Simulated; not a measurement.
# Ga2SiMn3Dy3, PBE: a self-consistent calculation at fixed positions

Program: an electronic-structure code (development build), plane waves with its own PAW datasets. The cell is strained, with displaced atoms. It was generated, and needn't be a real material.

## Input

Lengths are in Å, energies in eV and positions fractional. Keys for the starting density, mixing and convergence are left out.

```yaml
crystal:
  lattice:
    - [7.016276, -0.094227, 0.033592]
    - [-3.589741, 5.990942, 0.031481]
    - [0.020508, 0.034033, 4.216704]
  atoms:
    - { symbol: Ga, position: [0.309101, 0.638019, 0.004278] }
    - { symbol: Ga, position: [0.680394, 0.317435, 0.972573] }
    - { symbol: Si, position: [0.018157, 0.999913, 0.486025] }
    - { symbol: Mn, position: [0.238749, 0.989017, 0.944516] }
    - { symbol: Mn, position: [0.707198, 0.730285, 0.048725] }
    - { symbol: Mn, position: [0.027435, 0.270664, 0.016543] }
    - { symbol: Dy, position: [0.572608, 0.011795, 0.55487] }
    - { symbol: Dy, position: [0.385235, 0.42955, 0.50668] }
    - { symbol: Dy, position: [0.968625, 0.555362, 0.441943] }
kpoints:
  mp_grid: { grid: [3, 3, 4], shift: [0.5, 0.0, 0.5] }
magnetization:
  spin_polarized: false
scf:
  occupations: { method: fermi_dirac }
  lower_state_search: "off"
hamiltonian:
  pseudopotentials: { kind: paw }
  xc: pbe
basis:
  ecutwfc: 420
```

## Result

- Free energy: -51701.8287 eV per cell, -5744.6476 eV per atom (its zero depends on the PAW datasets)
- Energy extrapolated to zero smearing: -51700.6541 eV per cell
- Valence electrons: 135
- k-points at the start of the run: 18
- Spin: not polarised

Electrons near each atom are the smooth valence density's integral over a sphere (radii in Å: Ga 1.40, Si 1.40, Mn 1.40, Dy 1.40). The spheres may overlap, only waves up to 11 Å⁻¹ are summed, and the values aren't ionic charges.

| Atom | Electrons |
|---|---|
| Ga 1 | 12.48 |
| Ga 2 | 12.29 |
| Si 3 | 3.21 |
| Mn 4 | 14.27 |
| Mn 5 | 14.22 |
| Mn 6 | 14.45 |
| Dy 7 | 18.00 |
| Dy 8 | 18.03 |
| Dy 9 | 18.01 |

Long-wave Fourier components of the smooth valence density, as its integral over the cell times exp(-iG·r), in electrons:

| h k l | d, Å | Re | Im |
|---|---|---|---|
| 1 -1 0 | 6.114 | -10.6 | 5.31 |
| 1 0 0 | 5.970 | -7.20 | -3.87 |
| 0 1 0 | 5.942 | -14.1 | -3.63 |
| 0 0 1 | 4.216 | 10.3 | 0.93 |
| 2 -1 0 | 3.507 | -1.19 | -12.8 |
| 1 -2 0 | 3.490 | -9.59 | -11.3 |
| 1 -1 1 | 3.471 | 11.1 | -2.41 |
| 1 0 1 | 3.471 | 13.7 | -11.8 |
| 1 -1 -1 | 3.470 | 5.87 | 5.84 |
| 0 1 1 | 3.465 | 13.6 | 14.1 |
| 1 0 -1 | 3.417 | 4.69 | 8.74 |
| 0 1 -1 | 3.412 | 1.60 | -11.1 |
| 1 1 0 | 3.409 | -11.9 | -1.26 |
| 2 -2 0 | 3.057 | 9.83 | 14.3 |

This state isn't known to be the ground state.
